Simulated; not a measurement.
# Ga3Mg3La3, r2SCAN: a self-consistent calculation at fixed positions

Program: an electronic-structure code (development build), plane waves with its own PAW datasets. The cell matches entry 7222781 of the Crystallography Open Database, at 1.045 times its volume per atom.

## Input

Lengths are in Å, energies in eV and positions fractional. Keys for the starting density, mixing and convergence are left out.

```yaml
crystal:
  lattice:
    - [7.71493007, 0.0, 0.0]
    - [-3.85746504, 6.68133038, 0.0]
    - [0.0, 0.0, 4.66427501]
  atoms:
    - { symbol: Ga, position: [0.3333, 0.6667, 0.5] }
    - { symbol: Ga, position: [0.6667, 0.3333, 0.5] }
    - { symbol: Ga, position: [0.0, 0.0, 0.0] }
    - { symbol: Mg, position: [0.2415, 0.0, 0.5] }
    - { symbol: Mg, position: [0.7585, 0.7585, 0.5] }
    - { symbol: Mg, position: [0.0, 0.2415, 0.5] }
    - { symbol: La, position: [0.57829, 0.0, 0.0] }
    - { symbol: La, position: [0.42171, 0.42171, 0.0] }
    - { symbol: La, position: [0.0, 0.57829, 0.0] }
kpoints:
  mp_grid: { grid: [3, 3, 4], shift: [0.0, 0.0, 0.5] }
magnetization:
  spin_polarized: false
scf:
  occupations: { method: fermi_dirac }
  lower_state_search: "off"
hamiltonian:
  pseudopotentials: { kind: paw }
  xc: r2scan
basis:
  ecutwfc: 500
```

## Result

- Free energy: -35948.9806 eV per cell, -3994.3312 eV per atom (its zero depends on the PAW datasets)
- Energy extrapolated to zero smearing: -35948.9389 eV per cell
- Valence electrons: 102
- k-points at the start of the run: 8
- Spin: not polarised

Electrons near each atom are the smooth valence density's integral over a sphere (radii in Å: Ga 1.40, Mg 1.40, La 1.40). The spheres may overlap, only waves up to 11 Å⁻¹ are summed, and the values aren't ionic charges.

| Atom | Electrons |
|---|---|
| Ga 1 | 12.01 |
| Ga 2 | 12.01 |
| Ga 3 | 11.94 |
| Mg 4 | 8.86 |
| Mg 5 | 8.86 |
| Mg 6 | 8.86 |
| La 7 | 8.15 |
| La 8 | 8.15 |
| La 9 | 8.15 |

Long-wave Fourier components of the smooth valence density, as its integral over the cell times exp(-iG·r), in electrons:

| h k l | d, Å | Re | Im |
|---|---|---|---|
| 0 1 0 | 6.681 | 3.40 | 0.00 |
| 1 0 0 | 6.681 | 3.40 | 0.00 |
| 1 -1 0 | 6.681 | 3.39 | 0.00 |
| 0 0 1 | 4.664 | -15.6 | 0.00 |
| 1 1 0 | 3.857 | 17.4 | -4.79 |
| 1 -2 0 | 3.857 | 17.4 | -4.79 |
| 2 -1 0 | 3.857 | 17.4 | 4.79 |
| 0 1 1 | 3.825 | 7.67 | 0.00 |
| 0 1 -1 | 3.825 | 7.67 | 0.00 |
| 1 0 1 | 3.825 | 7.67 | 0.00 |
| 1 0 -1 | 3.825 | 7.67 | 0.00 |
| 1 -1 1 | 3.825 | 7.68 | 0.00 |
| 1 -1 -1 | 3.825 | 7.68 | 0.00 |
| 0 2 0 | 3.341 | 2.38 | 0.00 |

This state isn't known to be the ground state.
